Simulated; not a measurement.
# Ni2Th, r2SCAN0: a self-consistent calculation at fixed positions

Program: an electronic-structure code (development build), plane waves with its own PAW datasets. The cell matches entry 1522563 of the Crystallography Open Database, at 1.014 times its volume per atom.

## Input

Lengths are in Å, energies in eV and positions fractional. Keys for the starting density, mixing and convergence are left out.

```yaml
crystal:
  lattice:
    - [3.97795162, 0.0, 0.0]
    - [-1.98897581, 3.44500656, 0.0]
    - [0.0, 0.0, 3.8473623]
  atoms:
    - { symbol: Ni, position: [0.3333, 0.6667, 0.5], spin: 2.0 }
    - { symbol: Ni, position: [0.6666, 0.3333, 0.5], spin: -2.0 }
    - { symbol: Th, position: [0.0, 0.0, 0.0], spin: 0.0 }
kpoints:
  mp_grid: { grid: [3, 3, 3], shift: [0, 0, 0] }
magnetization:
  spin_polarized: true
scf:
  occupations: { method: fermi_dirac }
hamiltonian:
  pseudopotentials: { kind: paw }
  xc: r2scan0
basis:
  ecutwfc: 500
```

## Result

The hybrid ran on the mesh above. Its free energy and density were then corrected to a 5×5×5 mesh, by adding the change that an r2SCAN run showed between the two meshes.

- Free energy: -24926.4416 eV per cell, -8308.8139 eV per atom (its zero depends on the PAW datasets)
- Valence electrons: 48
- k-points at the start of the run: 10
- Spin: collinear
- Total spin moment of the cell: about 0.1 μB

Electrons near each atom are the smooth valence density's integral over a sphere (radii in Å: Ni 1.38, Th 1.40). The spheres may overlap, only waves up to 11 Å⁻¹ are summed, and the values aren't ionic charges. The spin moments are the program's own, from other spheres that don't overlap.

| Atom | Electrons | Spin moment, μB |
|---|---|---|
| Ni 1 | 18.04 | 0.09 |
| Ni 2 | 18.04 | 0.09 |
| Th 3 | 8.47 | -0.03 |

Long-wave Fourier components of the smooth valence density, as its integral over the cell times exp(-iG·r), in electrons:

| h k l | d, Å | Re | Im |
|---|---|---|---|
| 0 0 1 | 3.847 | -24.6 | 0.00 |
| 1 0 0 | 3.445 | -9.73 | 0.00 |
| 1 -1 0 | 3.445 | -9.73 | 0.00 |
| 0 1 0 | 3.445 | -9.72 | 0.00 |
| 1 0 1 | 2.567 | 15.2 | 0.00 |
| 1 0 -1 | 2.567 | 15.2 | 0.00 |
| 1 -1 1 | 2.567 | 15.2 | 0.00 |
| 1 -1 -1 | 2.567 | 15.2 | 0.00 |
| 0 1 1 | 2.567 | 15.2 | 0.00 |
| 0 1 -1 | 2.567 | 15.2 | 0.00 |
| 2 -1 0 | 1.989 | 21.9 | 0.01 |
| 1 1 0 | 1.989 | 21.9 | 0.01 |
| 1 -2 0 | 1.989 | 21.9 | 0.01 |
| 0 0 2 | 1.924 | 21.0 | 0.00 |

This state isn't known to be the ground state.
